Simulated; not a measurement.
# Fe4C4O12, PBE +U: a self-consistent calculation at fixed positions

Program: an electronic-structure code (development build), plane waves with its own PAW datasets. The cell matches entry 9015324 of the Crystallography Open Database, at 0.993 times its volume per atom.

## Input

Lengths are in Å, energies in eV and positions fractional. Keys for the starting density, mixing and convergence are left out.

```yaml
crystal:
  lattice:
    - [2.32680825, 1.34338254, 5.04474378]
    - [-4.65361649, 2.68676508, 10.08948756]
    - [0.0, -2.68676508, 5.04474378]
  atoms:
    - { symbol: Fe, position: [0.0, 0.0, 0.0], spin: 4.0 }
    - { symbol: Fe, position: [0.0, 0.5, 0.0], spin: 4.0 }
    - { symbol: Fe, position: [0.5, 0.25, 0.5], spin: -4.0 }
    - { symbol: Fe, position: [0.5, 0.75, 0.5], spin: -4.0 }
    - { symbol: C, position: [0.25, 0.125, 0.25], spin: 0.0 }
    - { symbol: C, position: [0.25, 0.625, 0.25], spin: 0.0 }
    - { symbol: C, position: [0.75, 0.375, 0.75], spin: 0.0 }
    - { symbol: C, position: [0.75, 0.875, 0.75], spin: 0.0 }
    - { symbol: O, position: [0.523, 0.4885, 0.25], spin: 0.0 }
    - { symbol: O, position: [0.523, 0.9885, 0.25], spin: 0.0 }
    - { symbol: O, position: [0.25, 0.2615, 0.977], spin: 0.0 }
    - { symbol: O, position: [0.25, 0.7615, 0.977], spin: 0.0 }
    - { symbol: O, position: [0.977, 0.125, 0.523], spin: 0.0 }
    - { symbol: O, position: [0.977, 0.625, 0.523], spin: 0.0 }
    - { symbol: O, position: [0.477, 0.0115, 0.75], spin: 0.0 }
    - { symbol: O, position: [0.477, 0.5115, 0.75], spin: 0.0 }
    - { symbol: O, position: [0.75, 0.2385, 0.023], spin: 0.0 }
    - { symbol: O, position: [0.75, 0.7385, 0.023], spin: 0.0 }
    - { symbol: O, position: [0.023, 0.375, 0.477], spin: 0.0 }
    - { symbol: O, position: [0.023, 0.875, 0.477], spin: 0.0 }
kpoints:
  mp_grid: { grid: [5, 3, 5], shift: [0.0, 0.0, 0.0] }
magnetization:
  spin_polarized: true
scf:
  occupations: { method: cold, width: 0.0529 }
hamiltonian:
  pseudopotentials: { kind: paw }
  xc: pbe
  hubbard:
    projectors: all-electron-ortho-atomic
    sites: [{ species: Fe, l: d, u: 7.32, j: 0.87 }]
basis:
  ecutwfc: 420
```

## Result

- Free energy: -25724.5921 eV per cell, -1286.2296 eV per atom (its zero depends on the PAW datasets)
- Energy extrapolated to zero smearing: -25724.5921 eV per cell
- Valence electrons: 152
- k-points at the start of the run: 38
- Spin: collinear
- Total spin moment of the cell: about 0.0 μB

Electrons near each atom are the smooth valence density's integral over a sphere (radii in Å: Fe 1.40, C 1.06, O 0.95). The spheres may overlap, only waves up to 11 Å⁻¹ are summed, and the values aren't ionic charges. The spin moments are the program's own, from other spheres that don't overlap.

| Atom | Electrons | Spin moment, μB |
|---|---|---|
| Fe 1 | 15.31 | 3.50 |
| Fe 2 | 15.31 | 3.50 |
| Fe 3 | 15.31 | -3.50 |
| Fe 4 | 15.31 | -3.50 |
| C 5 | 6.15 | 0.00 |
| C 6 | 6.15 | 0.00 |
| C 7 | 6.15 | 0.00 |
| C 8 | 6.15 | 0.00 |
| O 9 | 6.03 | 0.00 |
| O 10 | 6.03 | 0.00 |
| O 11 | 6.03 | 0.00 |
| O 12 | 6.03 | 0.00 |
| O 13 | 6.03 | 0.00 |
| O 14 | 6.03 | 0.00 |
| O 15 | 6.03 | 0.00 |
| O 16 | 6.03 | 0.00 |
| O 17 | 6.03 | 0.00 |
| O 18 | 6.03 | 0.00 |
| O 19 | 6.03 | 0.00 |
| O 20 | 6.03 | 0.00 |

Long-wave Fourier components of the smooth valence density, as its integral over the cell times exp(-iG·r), in electrons:

| h k l | d, Å | Re | Im |
|---|---|---|---|
| 1 0 0 | 3.894 | -0.06 | 0.00 |
| 0 0 1 | 3.894 | 0.06 | 0.00 |
| 0 2 1 | 3.557 | 25.6 | 0.00 |
| 1 0 1 | 3.557 | 25.5 | 0.00 |
| 1 2 0 | 3.557 | 25.6 | 0.00 |
| 2 2 1 | 2.758 | 62.3 | 0.00 |
| 1 4 1 | 2.758 | 62.4 | 0.00 |
| 1 2 2 | 2.758 | 62.3 | 0.00 |
| 2 4 2 | 2.522 | -13.0 | 0.00 |
| 1 4 2 | 2.420 | 0.35 | 0.00 |
| 2 4 1 | 2.420 | -0.35 | 0.00 |
| 1 -2 0 | 2.327 | 25.6 | 0.00 |
| 1 0 -1 | 2.327 | 25.8 | 0.00 |
| 0 2 -1 | 2.327 | 25.6 | 0.00 |

This state isn't known to be the ground state.
